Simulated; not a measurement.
# Er2BaRuO5, PBE: a self-consistent calculation at fixed positions

Program: an electronic-structure code (development build), plane waves with its own PAW datasets. The cell is a known structure type with other elements put in, at an estimated volume. It was generated, and needn't be a real material.

## Input

Lengths are in Å, energies in eV and positions fractional. Keys for the starting density, mixing and convergence are left out.

```yaml
crystal:
  lattice:
    - [0.0, 5.790281, 0.0]
    - [3.787084, 0.0, 0.0]
    - [1.893542, 2.89514, -5.697756]
  atoms:
    - { symbol: Er, position: [0.2027, 0.2027, 0.5946] }
    - { symbol: Er, position: [0.7973, 0.7973, 0.4054] }
    - { symbol: Ba, position: [0.5, 0.0, 0.0] }
    - { symbol: Ru, position: [0.0, 0.5, 0.0] }
    - { symbol: O, position: [0.3892, 0.6483, 0.7034] }
    - { symbol: O, position: [0.9074, 0.6483, 0.7034] }
    - { symbol: O, position: [0.6108, 0.3517, 0.2966] }
    - { symbol: O, position: [0.0926, 0.3517, 0.2966] }
    - { symbol: O, position: [0.0, 0.0, 0.0] }
kpoints:
  mp_grid: { grid: [4, 5, 3], shift: [0.0, 0.5, 0.5] }
magnetization:
  spin_polarized: false
scf:
  occupations: { method: fermi_dirac }
  lower_state_search: "off"
hamiltonian:
  pseudopotentials: { kind: paw }
  xc: pbe
basis:
  ecutwfc: 420
```

## Result

- Free energy: -38846.6837 eV per cell, -4316.2982 eV per atom (its zero depends on the PAW datasets)
- Energy extrapolated to zero smearing: -38846.0863 eV per cell
- Valence electrons: 100
- k-points at the start of the run: 31
- Spin: not polarised

Electrons near each atom are the smooth valence density's integral over a sphere (radii in Å: Er 1.40, Ba 1.40, Ru 1.40, O 0.95). The spheres may overlap, only waves up to 11 Å⁻¹ are summed, and the values aren't ionic charges.

| Atom | Electrons |
|---|---|
| Er 1 | 20.17 |
| Er 2 | 20.17 |
| Ba 3 | 7.39 |
| Ru 4 | 15.67 |
| O 5 | 5.65 |
| O 6 | 5.65 |
| O 7 | 5.65 |
| O 8 | 5.65 |
| O 9 | 5.87 |

Long-wave Fourier components of the smooth valence density, as its integral over the cell times exp(-iG·r), in electrons:

| h k l | d, Å | Re | Im |
|---|---|---|---|
| 0 0 1 | 5.698 | -11.9 | 0.00 |
| 1 0 0 | 5.162 | 23.7 | 0.00 |
| 1 0 1 | 5.162 | 23.7 | 0.00 |
| 0 1 0 | 3.594 | -4.01 | 0.00 |
| 0 1 1 | 3.594 | -4.01 | 0.00 |
| 1 0 2 | 3.176 | -13.7 | 0.00 |
| 1 0 -1 | 3.176 | -13.7 | 0.00 |
| 1 -1 0 | 3.169 | 20.0 | 0.00 |
| 1 1 1 | 3.169 | 20.0 | 0.00 |
| 2 0 1 | 2.895 | 27.6 | 0.00 |
| 0 0 2 | 2.849 | 12.5 | 0.00 |
| 1 -1 1 | 2.770 | -30.2 | 0.00 |
| 1 -1 -1 | 2.770 | -30.2 | 0.00 |
| 1 1 0 | 2.770 | -30.2 | 0.00 |

This state isn't known to be the ground state.
